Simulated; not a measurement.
# Bi2Ag2K4, a composed functional: a self-consistent calculation at fixed positions

Program: an electronic-structure code (development build), plane waves with its own PAW datasets. The cell is a known structure type with other elements put in, at an estimated volume, with no exact symmetry. It was generated, and needn't be a real material.

## Input

Lengths are in Å, energies in eV and positions fractional. Keys for the starting density, mixing and convergence are left out.

```yaml
crystal:
  lattice:
    - [5.22638123, 3.98199263, 0.1456546]
    - [5.22331236, -3.978126, 0.1288389]
    - [-0.16453972, -0.01270168, -6.27744591]
  atoms:
    - { symbol: Bi, position: [0.227603, 0.80202, 0.763752] }
    - { symbol: Bi, position: [0.761171, 0.251383, 0.259176] }
    - { symbol: Ag, position: [0.491802, 0.47911, 0.020122] }
    - { symbol: Ag, position: [0.511581, 0.48523, 0.508277] }
    - { symbol: K, position: [0.659587, 0.972434, 0.730616] }
    - { symbol: K, position: [0.310621, 0.037203, 0.203776] }
    - { symbol: K, position: [0.933846, 0.696328, 0.277507] }
    - { symbol: K, position: [0.0291, 0.321855, 0.798081] }
kpoints:
  mp_grid: { grid: [3, 3, 3], shift: [0.0, 0.0, 0.5] }
magnetization:
  spin_polarized: false
scf:
  occupations: { method: fermi_dirac }
  lower_state_search: "off"
hamiltonian:
  pseudopotentials: { kind: paw }
  xc: { exchange: r2scan, correlation: pbesol }
basis:
  ecutwfc: 500
```

## Result

- Free energy: -46262.1052 eV per cell, -5782.7632 eV per atom (its zero depends on the PAW datasets)
- Energy extrapolated to zero smearing: -46262.1052 eV per cell
- Valence electrons: 104
- k-points at the start of the run: 14
- Spin: not polarised

Electrons near each atom are the smooth valence density's integral over a sphere (radii in Å: Bi 1.40, Ag 1.40, K 1.40). The spheres may overlap, only waves up to 11 Å⁻¹ are summed, and the values aren't ionic charges.

| Atom | Electrons |
|---|---|
| Bi 1 | 13.01 |
| Bi 2 | 13.17 |
| Ag 3 | 18.17 |
| Ag 4 | 18.15 |
| K 5 | 7.86 |
| K 6 | 7.87 |
| K 7 | 7.85 |
| K 8 | 7.86 |

Long-wave Fourier components of the smooth valence density, as the integral over the cell of the density times exp(-iG·r), in electrons:

| h k l | d, Å | Re | Im |
|---|---|---|---|
| 1 0 0 | 6.332 | -24.1 | 1.45 |
| 0 1 0 | 6.328 | -21.1 | -4.60 |
| 0 0 1 | 6.271 | 2.44 | -1.22 |
| 1 1 0 | 5.220 | 38.7 | -0.93 |
| 1 0 -1 | 4.536 | -13.7 | -7.82 |
| 0 1 -1 | 4.519 | 13.8 | -6.99 |
| 0 1 1 | 4.392 | -11.4 | 2.04 |
| 1 0 1 | 4.379 | 14.9 | -5.71 |
| 1 1 -1 | 4.119 | -2.23 | -0.73 |
| 1 -1 0 | 3.980 | 5.49 | -8.33 |
| 1 1 1 | 3.912 | 0.30 | -3.27 |
| 1 -1 -1 | 3.367 | 15.6 | 4.37 |
| 1 -1 1 | 3.354 | -16.8 | -2.11 |
| 2 1 0 | 3.189 | -38.1 | -4.60 |

This state isn't known to be the ground state.
